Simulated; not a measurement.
# Zn2O2Ba2, r2SCAN: a self-consistent calculation at fixed positions

Program: an electronic-structure code (development build), plane waves with its own PAW datasets. The cell is a known structure type with other elements put in, then strained and with its atoms displaced. It was generated, and needn't be a real material.

## Input

Lengths are in Å, energies in eV and positions fractional. Keys for the starting density, mixing and convergence are left out.

```yaml
crystal:
  lattice:
    - [4.375876, 0.001524, -0.025578]
    - [-2.186618, 3.783252, 0.01845]
    - [-0.051795, 0.013238, 8.858542]
  atoms:
    - { symbol: Zn, position: [0.318866, 0.648807, 0.758936] }
    - { symbol: Zn, position: [0.67788, 0.320444, 0.281466] }
    - { symbol: O, position: [0.331694, 0.672623, 0.258718] }
    - { symbol: O, position: [0.638607, 0.359804, 0.743107] }
    - { symbol: Ba, position: [0.976965, 0.967363, 0.01256] }
    - { symbol: Ba, position: [0.019856, 0.022097, 0.519692] }
kpoints:
  mp_grid: { grid: [5, 5, 2], shift: [0.5, 0.5, 0.0] }
magnetization:
  spin_polarized: false
scf:
  occupations: { method: fermi_dirac, width: 0.0187 }
  lower_state_search: "off"
hamiltonian:
  pseudopotentials: { kind: paw }
  xc: r2scan
basis:
  ecutwfc: 500
```

## Result

- Free energy: -19716.9424 eV per cell, -3286.1571 eV per atom (its zero depends on the PAW datasets)
- Energy extrapolated to zero smearing: -19716.9410 eV per cell
- Valence electrons: 56
- k-points at the start of the run: 26
- Spin: not polarised

Electrons near each atom are the smooth valence density's integral over a sphere (radii in Å: Zn 1.40, O 0.95, Ba 1.40). The spheres may overlap, only waves up to 11 Å⁻¹ are summed, and the values aren't ionic charges.

| Atom | Electrons |
|---|---|
| Zn 1 | 11.10 |
| Zn 2 | 11.05 |
| O 3 | 5.43 |
| O 4 | 5.45 |
| Ba 5 | 7.32 |
| Ba 6 | 7.36 |

Long-wave Fourier components of the smooth valence density, as its integral over the cell times exp(-iG·r), in electrons:

| h k l | d, Å | Re | Im |
|---|---|---|---|
| 0 0 1 | 8.858 | -2.17 | 0.59 |
| 0 0 2 | 4.429 | -18.9 | 2.92 |
| 1 0 0 | 3.789 | -4.41 | -0.57 |
| 1 -1 0 | 3.787 | -4.59 | -0.09 |
| 0 1 0 | 3.784 | -5.88 | 0.00 |
| 1 -1 -1 | 3.497 | 6.94 | -1.52 |
| 1 0 -1 | 3.495 | -7.47 | -0.50 |
| 0 1 1 | 3.484 | -6.35 | 1.36 |
| 0 1 -1 | 3.476 | 7.72 | 5.74 |
| 1 0 1 | 3.473 | 9.13 | -1.43 |
| 1 -1 1 | 3.467 | -4.83 | 4.75 |
| 0 0 3 | 2.953 | 4.68 | -0.92 |
| 1 -1 -2 | 2.895 | 17.3 | 3.26 |
| 1 0 -2 | 2.892 | 19.3 | 4.23 |

This state isn't known to be the ground state.
